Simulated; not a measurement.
# Cs4Ge8Co2B2, r2SCAN: a self-consistent calculation at fixed positions

Program: an electronic-structure code (development build), plane waves with its own PAW datasets. The cell is a known structure type with other elements put in, at an estimated volume. It was generated, and needn't be a real material.

## Input

Lengths are in Å, energies in eV and positions fractional. Keys for the starting density, mixing and convergence are left out.

```yaml
crystal:
  lattice:
    - [6.181236, 0.0, 0.0]
    - [3.090618, -6.596679, 0.0]
    - [0.0, 0.0, -8.655853]
  atoms:
    - { symbol: Cs, position: [0.0739, 0.8522, 0.7698] }
    - { symbol: Cs, position: [0.9261, 0.1478, 0.2698] }
    - { symbol: Cs, position: [0.5915, 0.817, 0.4201] }
    - { symbol: Cs, position: [0.4085, 0.183, 0.9201] }
    - { symbol: Ge, position: [0.646, 0.708, 0.79] }
    - { symbol: Ge, position: [0.354, 0.292, 0.29] }
    - { symbol: Co, position: [0.7935, 0.413, 0.6921] }
    - { symbol: Co, position: [0.2065, 0.587, 0.1921] }
    - { symbol: B, position: [0.6977, 0.6046, 0.9795] }
    - { symbol: B, position: [0.3023, 0.3954, 0.4795] }
    - { symbol: Ge, position: [0.4335, 0.683, 0.08] }
    - { symbol: Ge, position: [0.5665, 0.317, 0.58] }
    - { symbol: Ge, position: [0.8835, 0.683, 0.08] }
    - { symbol: Ge, position: [0.1165, 0.317, 0.58] }
    - { symbol: Ge, position: [0.827, 0.346, 0.942] }
    - { symbol: Ge, position: [0.173, 0.654, 0.442] }
kpoints:
  mp_grid: { grid: [3, 3, 2], shift: [0.0, 0.5, 0.5] }
magnetization:
  spin_polarized: false
scf:
  occupations: { method: gaussian, width: 0.0125 }
  lower_state_search: "off"
hamiltonian:
  pseudopotentials: { kind: paw }
  xc: r2scan
basis:
  ecutwfc: 500
```

## Result

- Free energy: -67727.8640 eV per cell, -4232.9915 eV per atom (its zero depends on the PAW datasets)
- Energy extrapolated to zero smearing: -67727.8629 eV per cell
- Valence electrons: 188
- k-points at the start of the run: 4
- Spin: not polarised

Electrons near each atom are the smooth valence density's integral over a sphere (radii in Å: Cs 1.40, Ge 1.40, Co 1.39, B 1.15). The spheres may overlap, only waves up to 11 Å⁻¹ are summed, and the values aren't ionic charges.

| Atom | Electrons |
|---|---|
| Cs 1 | 6.76 |
| Cs 2 | 6.76 |
| Cs 3 | 6.75 |
| Cs 4 | 6.75 |
| Ge 5 | 13.60 |
| Ge 6 | 13.60 |
| Co 7 | 17.71 |
| Co 8 | 17.71 |
| B 9 | 4.52 |
| B 10 | 4.52 |
| Ge 11 | 13.69 |
| Ge 12 | 13.69 |
| Ge 13 | 13.69 |
| Ge 14 | 13.69 |
| Ge 15 | 13.54 |
| Ge 16 | 13.54 |

Long-wave Fourier components of the smooth valence density, as its integral over the cell times exp(-iG·r), in electrons:

| h k l | d, Å | Re | Im |
|---|---|---|---|
| 0 1 0 | 6.597 | -59.4 | 0.00 |
| 1 0 0 | 5.597 | -0.21 | 0.00 |
| 1 1 0 | 5.597 | -0.21 | 0.00 |
| 0 1 1 | 5.247 | 16.1 | 26.1 |
| 0 1 -1 | 5.247 | -16.1 | 26.1 |
| 1 0 1 | 4.700 | -42.5 | 17.7 |
| 1 0 -1 | 4.700 | 42.5 | 17.7 |
| 1 1 1 | 4.700 | 42.5 | -17.7 |
| 1 1 -1 | 4.700 | -42.5 | -17.7 |
| 0 0 2 | 4.328 | -0.54 | -19.9 |
| 0 1 2 | 3.619 | -1.77 | 23.1 |
| 0 1 -2 | 3.619 | -1.77 | -23.1 |
| 1 2 0 | 3.583 | -9.26 | 0.00 |
| 1 -1 0 | 3.583 | -9.26 | 0.00 |

This state isn't known to be the ground state.
